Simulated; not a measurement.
# La4Be4, PBE: a self-consistent calculation at fixed positions

Program: an electronic-structure code (development build), plane waves with its own PAW datasets. The cell is disordered. It was generated, and needn't be a real material.

## Input

Lengths are in Å, energies in eV and positions fractional. Keys for the starting density, mixing and convergence are left out.

```yaml
crystal:
  lattice:
    - [5.116351, -1.396883, -0.584935]
    - [1.292676, 5.462083, -0.152045]
    - [2.224257, 0.720182, 5.633327]
  atoms:
    - { symbol: La, position: [0.045284, 0.755889, 0.603354] }
    - { symbol: La, position: [0.745927, 0.007715, 0.187555] }
    - { symbol: La, position: [0.225298, 0.316527, 0.31161] }
    - { symbol: La, position: [0.503363, 0.397402, 0.756086] }
    - { symbol: Be, position: [0.046563, 0.171279, 0.767826] }
    - { symbol: Be, position: [0.333885, 0.808225, 0.077354] }
    - { symbol: Be, position: [0.523375, 0.88922, 0.637551] }
    - { symbol: Be, position: [0.790628, 0.568381, 0.066033] }
kpoints:
  mp_grid: { grid: [4, 3, 3], shift: [0.0, 0.5, 0.5] }
magnetization:
  spin_polarized: false
scf:
  occupations: { method: gaussian, width: 0.1238 }
  lower_state_search: "off"
hamiltonian:
  pseudopotentials: { kind: paw }
  xc: pbe
basis:
  ecutwfc: 420
```

## Result

- Free energy: -25366.7768 eV per cell, -3170.8471 eV per atom (its zero depends on the PAW datasets)
- Energy extrapolated to zero smearing: -25366.7453 eV per cell
- Valence electrons: 52
- k-points at the start of the run: 19
- Spin: not polarised

Electrons near each atom are the smooth valence density's integral over a sphere (radii in Å: La 1.40, Be 1.31). The spheres may overlap, only waves up to 11 Å⁻¹ are summed, and the values aren't ionic charges.

| Atom | Electrons |
|---|---|
| La 1 | 8.43 |
| La 2 | 8.42 |
| La 3 | 8.40 |
| La 4 | 8.37 |
| Be 5 | 1.81 |
| Be 6 | 1.57 |
| Be 7 | 1.78 |
| Be 8 | 1.58 |

Long-wave Fourier components of the smooth valence density, as its integral over the cell times exp(-iG·r), in electrons:

| h k l | d, Å | Re | Im |
|---|---|---|---|
| 0 0 1 | 5.850 | -4.29 | -0.66 |
| 0 1 0 | 5.515 | -0.28 | -2.79 |
| 1 0 0 | 5.195 | 0.26 | -1.95 |
| 0 1 1 | 4.445 | -2.76 | -9.81 |
| 1 0 1 | 4.412 | -3.86 | 3.38 |
| 1 -1 0 | 3.924 | 6.88 | 0.40 |
| 0 1 -1 | 3.687 | 5.57 | 3.91 |
| 1 1 0 | 3.653 | 0.39 | 12.1 |
| 1 1 1 | 3.586 | 1.96 | 6.09 |
| 1 0 -1 | 3.510 | -4.91 | 7.33 |
| 1 -1 1 | 3.320 | 10.4 | 3.63 |
| 1 -1 -1 | 3.201 | -11.2 | 3.10 |
| 0 0 2 | 2.925 | -8.11 | -4.66 |
| 1 0 2 | 2.838 | 7.77 | -2.62 |

This state isn't known to be the ground state.
